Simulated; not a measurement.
# YbV2O8Pb3, a composed functional: a self-consistent calculation at fixed positions

Program: an electronic-structure code (development build), plane waves with its own PAW datasets. The cell is disordered. It was generated, and needn't be a real material.

## Input

Lengths are in Å, energies in eV and positions fractional. Keys for the starting density, mixing and convergence are left out.

```yaml
crystal:
  lattice:
    - [6.331642, 1.096472, 0.957042]
    - [1.407354, 7.240746, -1.299675]
    - [1.024536, 0.912731, 4.960734]
  atoms:
    - { symbol: Yb, position: [0.120238, 0.713899, 0.801181] }
    - { symbol: V, position: [0.637955, 0.257501, 0.086095] }
    - { symbol: V, position: [0.702615, 0.852262, 0.414969] }
    - { symbol: O, position: [0.609382, 0.483646, 0.687992] }
    - { symbol: O, position: [0.028525, 0.044302, 0.040536] }
    - { symbol: Pb, position: [0.236052, 0.178015, 0.654168] }
    - { symbol: Pb, position: [0.040698, 0.46211, 0.318055] }
    - { symbol: Pb, position: [0.855476, 0.158921, 0.504821] }
    - { symbol: O, position: [0.316276, 0.162041, 0.076458] }
    - { symbol: O, position: [0.631455, 0.541024, 0.318157] }
    - { symbol: O, position: [0.418357, 0.59081, 0.094361] }
    - { symbol: O, position: [0.403372, 0.783365, 0.317251] }
    - { symbol: O, position: [0.437719, 0.395778, 0.547278] }
    - { symbol: O, position: [0.721224, 0.653073, 0.799698] }
kpoints:
  mp_grid: { grid: [3, 3, 4], shift: [0.5, 0.5, 0.5] }
magnetization:
  spin_polarized: false
scf:
  occupations: { method: fermi_dirac }
  lower_state_search: "off"
hamiltonian:
  pseudopotentials: { kind: paw }
  xc: { exchange: pbe, correlation: lda }
basis:
  ecutwfc: 420
```

## Result

- Free energy: -60339.4207 eV per cell, -4309.9586 eV per atom (its zero depends on the PAW datasets)
- Energy extrapolated to zero smearing: -60339.1173 eV per cell
- Valence electrons: 140
- k-points at the start of the run: 18
- Spin: not polarised

Electrons near each atom are the smooth valence density's integral over a sphere (radii in Å: Yb 1.40, V 1.40, O 0.95, Pb 1.40). The spheres may overlap, only waves up to 11 Å⁻¹ are summed, and the values aren't ionic charges.

| Atom | Electrons |
|---|---|
| Yb 1 | 21.89 |
| V 2 | 11.67 |
| V 3 | 11.66 |
| O 4 | 5.40 |
| O 5 | 5.55 |
| Pb 6 | 12.07 |
| Pb 7 | 12.08 |
| Pb 8 | 12.17 |
| O 9 | 5.50 |
| O 10 | 5.39 |
| O 11 | 5.38 |
| O 12 | 5.37 |
| O 13 | 5.55 |
| O 14 | 5.40 |

Long-wave Fourier components of the smooth valence density, as its integral over the cell times exp(-iG·r), in electrons:

| h k l | d, Å | Re | Im |
|---|---|---|---|
| 0 1 0 | 7.068 | -12.3 | -0.73 |
| 1 0 0 | 5.711 | 3.45 | -1.67 |
| 1 1 0 | 5.391 | 12.1 | 6.17 |
| 0 0 1 | 4.772 | -9.93 | 2.55 |
| 1 0 1 | 4.601 | 16.0 | 1.06 |
| 1 1 1 | 4.223 | 2.99 | 15.3 |
| 0 1 -1 | 4.123 | 10.7 | 3.53 |
| 1 -1 0 | 3.864 | 4.20 | -4.79 |
| 0 1 1 | 3.806 | -11.0 | 3.07 |
| 1 2 0 | 3.577 | -12.8 | -3.06 |
| 1 -1 1 | 3.571 | 13.4 | -16.6 |
| 0 2 0 | 3.534 | -21.1 | -19.7 |
| 1 1 -1 | 3.154 | 22.6 | -0.44 |
| 1 0 -1 | 3.132 | -13.4 | -23.2 |

This state isn't known to be the ground state.
